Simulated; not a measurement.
# GeLiGa, r2SCAN0: a self-consistent calculation at fixed positions

Program: an electronic-structure code (development build), plane waves with its own PAW datasets. The cell is a known structure type with other elements put in, at an estimated volume. It was generated, and needn't be a real material.

## Input

Lengths are in Å, energies in eV and positions fractional. Keys for the starting density, mixing and convergence are left out.

```yaml
crystal:
  lattice:
    - [0.0, 3.097673, 3.097673]
    - [3.097673, 0.0, 3.097673]
    - [3.097673, 3.097673, 0.0]
  atoms:
    - { symbol: Ge, position: [0.5, 0.5, 0.5] }
    - { symbol: Li, position: [0.0, 0.0, 0.0] }
    - { symbol: Ga, position: [0.25, 0.25, 0.25] }
kpoints:
  mp_grid: { grid: [3, 3, 3], shift: [0, 0, 0] }
magnetization:
  spin_polarized: false
scf:
  occupations: { method: fermi_dirac }
hamiltonian:
  pseudopotentials: { kind: paw }
  xc: r2scan0
basis:
  ecutwfc: 500
```

## Result

The hybrid ran on the mesh above. Its free energy and density were then corrected to a 5×5×5 mesh, by adding the change that an r2SCAN run showed between the two meshes.

- Free energy: -8296.7177 eV per cell, -2765.5726 eV per atom (its zero depends on the PAW datasets)
- Valence electrons: 30
- k-points at the start of the run: 4
- Spin: not polarised

Electrons near each atom are the smooth valence density's integral over a sphere (radii in Å: Ge 1.40, Li 1.40, Ga 1.40). The spheres may overlap, only waves up to 11 Å⁻¹ are summed, and the values aren't ionic charges.

| Atom | Electrons |
|---|---|
| Ge 1 | 12.84 |
| Li 2 | 2.58 |
| Ga 3 | 11.95 |

Long-wave Fourier components of the smooth valence density, as the integral over the cell of the density times exp(-iG·r), in electrons:

| h k l | d, Å | Re | Im |
|---|---|---|---|
| 0 0 1 | 3.577 | -8.66 | -9.91 |
| 0 1 0 | 3.577 | -8.66 | -9.91 |
| 1 0 0 | 3.577 | -8.66 | -9.91 |
| 1 1 1 | 3.577 | -8.66 | 9.91 |
| 0 1 1 | 3.098 | 2.44 | 0.00 |
| 1 0 1 | 3.098 | 2.44 | 0.00 |
| 1 1 0 | 3.098 | 2.44 | 0.00 |
| 0 1 -1 | 2.190 | 16.7 | 0.00 |
| 1 0 -1 | 2.190 | 16.7 | 0.00 |
| 1 1 2 | 2.190 | 16.7 | 0.00 |
| 1 2 1 | 2.190 | 16.7 | 0.00 |
| 1 -1 0 | 2.190 | 16.7 | 0.00 |
| 2 1 1 | 2.190 | 16.7 | 0.00 |
| 0 1 2 | 1.868 | -5.38 | 6.51 |

This state isn't known to be the ground state.
